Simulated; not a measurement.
# Ho2Ir6, PBE +U: a self-consistent calculation at fixed positions

Program: an electronic-structure code (development build), plane waves with its own PAW datasets. The cell is a known structure type with other elements put in, at an estimated volume. It was generated, and needn't be a real material.

## Input

Lengths are in Å, energies in eV and positions fractional. Keys for the starting density, mixing and convergence are left out.

```yaml
crystal:
  lattice:
    - [0.0, 0.0, 5.05350596]
    - [5.78378309, 0.0, 0.0]
    - [1.44594527, 4.70400288, -2.52675248]
  atoms:
    - { symbol: Ho, position: [0.981, 0.0, 0.0] }
    - { symbol: Ho, position: [0.981, 0.5, 0.0] }
    - { symbol: Ir, position: [0.5, 0.25, 0.0] }
    - { symbol: Ir, position: [0.5, 0.75, 0.0] }
    - { symbol: Ir, position: [0.062, 0.12275, 0.509] }
    - { symbol: Ir, position: [0.062, 0.62275, 0.509] }
    - { symbol: Ir, position: [0.553, 0.37725, 0.491] }
    - { symbol: Ir, position: [0.553, 0.87725, 0.491] }
kpoints:
  mp_grid: { grid: [4, 3, 4], shift: [0.0, 0.5, 0.5] }
magnetization:
  spin_polarized: true
scf:
  occupations: { method: fermi_dirac }
hamiltonian:
  pseudopotentials: { kind: paw }
  xc: pbe
  hubbard:
    projectors: all-electron-ortho-atomic
    sites:
      - { species: Ho, l: f, u_eff: 3.49 }
      - { species: Ir, l: d, u_eff: 1.8 }
basis:
  ecutwfc: 420
```

## Result

- Free energy: -94242.5891 eV per cell, -11780.3236 eV per atom (its zero depends on the PAW datasets)
- Energy extrapolated to zero smearing: -94242.4775 eV per cell
- Valence electrons: 144
- k-points at the start of the run: 16
- Spin: collinear
- Total spin moment of the cell: about 8.0 μB

Electrons near each atom are the smooth valence density's integral over a sphere (radii in Å: Ho 1.40, Ir 1.40). The spheres may overlap, only waves up to 11 Å⁻¹ are summed, and the values aren't ionic charges. The spin moments are the program's own, from other spheres that don't overlap.

| Atom | Electrons | Spin moment, μB |
|---|---|---|
| Ho 1 | 19.16 | 3.98 |
| Ho 2 | 19.16 | 3.98 |
| Ir 3 | 15.95 | -0.02 |
| Ir 4 | 15.95 | -0.02 |
| Ir 5 | 15.88 | -0.01 |
| Ir 6 | 15.88 | -0.01 |
| Ir 7 | 15.88 | -0.01 |
| Ir 8 | 15.88 | -0.01 |

Long-wave Fourier components of the smooth valence density, as its integral over the cell times exp(-iG·r), in electrons:

| h k l | d, Å | Re | Im |
|---|---|---|---|
| 0 0 1 | 4.704 | 7.07 | 0.00 |
| 1 0 0 | 4.452 | 6.17 | 2.63 |
| 1 0 -1 | 4.452 | 6.17 | 2.63 |
| 0 2 0 | 2.764 | 8.11 | 0.00 |
| 0 2 1 | 2.764 | 8.11 | 0.00 |
| 1 0 1 | 2.665 | 7.67 | 5.71 |
| 1 0 -2 | 2.665 | 7.67 | 5.71 |
| 2 0 -1 | 2.527 | 14.4 | 27.1 |
| 1 2 0 | 2.510 | 27.9 | -27.6 |
| 1 -2 -1 | 2.510 | 27.9 | -27.6 |
| 0 0 2 | 2.352 | 65.9 | 0.00 |
| 2 0 0 | 2.226 | 53.9 | -13.1 |
| 2 0 -2 | 2.226 | 53.9 | -13.1 |
| 1 2 -1 | 2.215 | 43.7 | 27.7 |

This state isn't known to be the ground state. An open f shell has many self-consistent states, and a run often ends in a higher one.
